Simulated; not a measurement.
# Th2Os4, a composed functional: a self-consistent calculation at fixed positions

Program: an electronic-structure code (development build), plane waves with its own PAW datasets. The cell is a crystal's, with a point defect. It was generated, and needn't be a real material.

## Input

Lengths are in Å, energies in eV and positions fractional. Keys for the starting density, mixing and convergence are left out.

```yaml
crystal:
  lattice:
    - [-0.053925, 3.967319, 3.903522]
    - [4.009308, -0.072078, 3.921675]
    - [3.943975, 3.920139, -0.006745]
  atoms:
    - { symbol: Th, position: [0.994481, 0.964053, 0.054657] }
    - { symbol: Os, position: [0.25522, 0.251692, 0.205097] }
    - { symbol: Os, position: [0.589551, 0.587311, 0.673433] }
    - { symbol: Os, position: [0.142259, 0.595812, 0.648222] }
    - { symbol: Os, position: [0.641628, 0.628047, 0.108122] }
    - { symbol: Th, position: [0.612237, 0.136034, 0.615205] }
kpoints:
  mp_grid: { grid: [4, 4, 4], shift: [0.5, 0.0, 0.5] }
magnetization:
  spin_polarized: false
scf:
  occupations: { method: fermi_dirac }
  lower_state_search: "off"
hamiltonian:
  pseudopotentials: { kind: paw }
  xc: { exchange: pbe, correlation: pbe }
basis:
  ecutwfc: 420
```

## Result

- Free energy: -72002.4183 eV per cell, -12000.4030 eV per atom (its zero depends on the PAW datasets)
- Energy extrapolated to zero smearing: -72002.2560 eV per cell
- Valence electrons: 88
- k-points at the start of the run: 32
- Spin: not polarised

Electrons near each atom are the smooth valence density's integral over a sphere (radii in Å: Th 1.40, Os 1.40). The spheres may overlap, only waves up to 11 Å⁻¹ are summed, and the values aren't ionic charges.

| Atom | Electrons |
|---|---|
| Th 1 | 8.61 |
| Os 2 | 14.48 |
| Os 3 | 14.94 |
| Os 4 | 14.91 |
| Os 5 | 14.87 |
| Th 6 | 9.08 |

Long-wave Fourier components of the smooth valence density, as its integral over the cell times exp(-iG·r), in electrons:

| h k l | d, Å | Re | Im |
|---|---|---|---|
| 0 1 0 | 4.638 | -17.9 | 6.16 |
| 1 0 0 | 4.610 | -9.37 | -0.87 |
| 0 0 1 | 4.539 | 1.25 | 3.58 |
| 1 1 1 | 4.529 | -11.5 | -0.72 |
| 0 1 1 | 4.002 | -6.26 | -9.11 |
| 1 0 1 | 3.978 | -2.53 | 0.28 |
| 1 1 0 | 3.916 | -2.88 | -2.01 |
| 1 -1 0 | 2.865 | 17.5 | 0.22 |
| 1 2 1 | 2.803 | 17.0 | -0.17 |
| 0 1 -1 | 2.800 | 14.4 | 7.95 |
| 1 0 -1 | 2.795 | 4.92 | 4.42 |
| 2 1 1 | 2.782 | 6.91 | -0.58 |
| 1 1 2 | 2.780 | 4.90 | 1.91 |
| 0 2 1 | 2.430 | 5.10 | 14.5 |

This state isn't known to be the ground state.
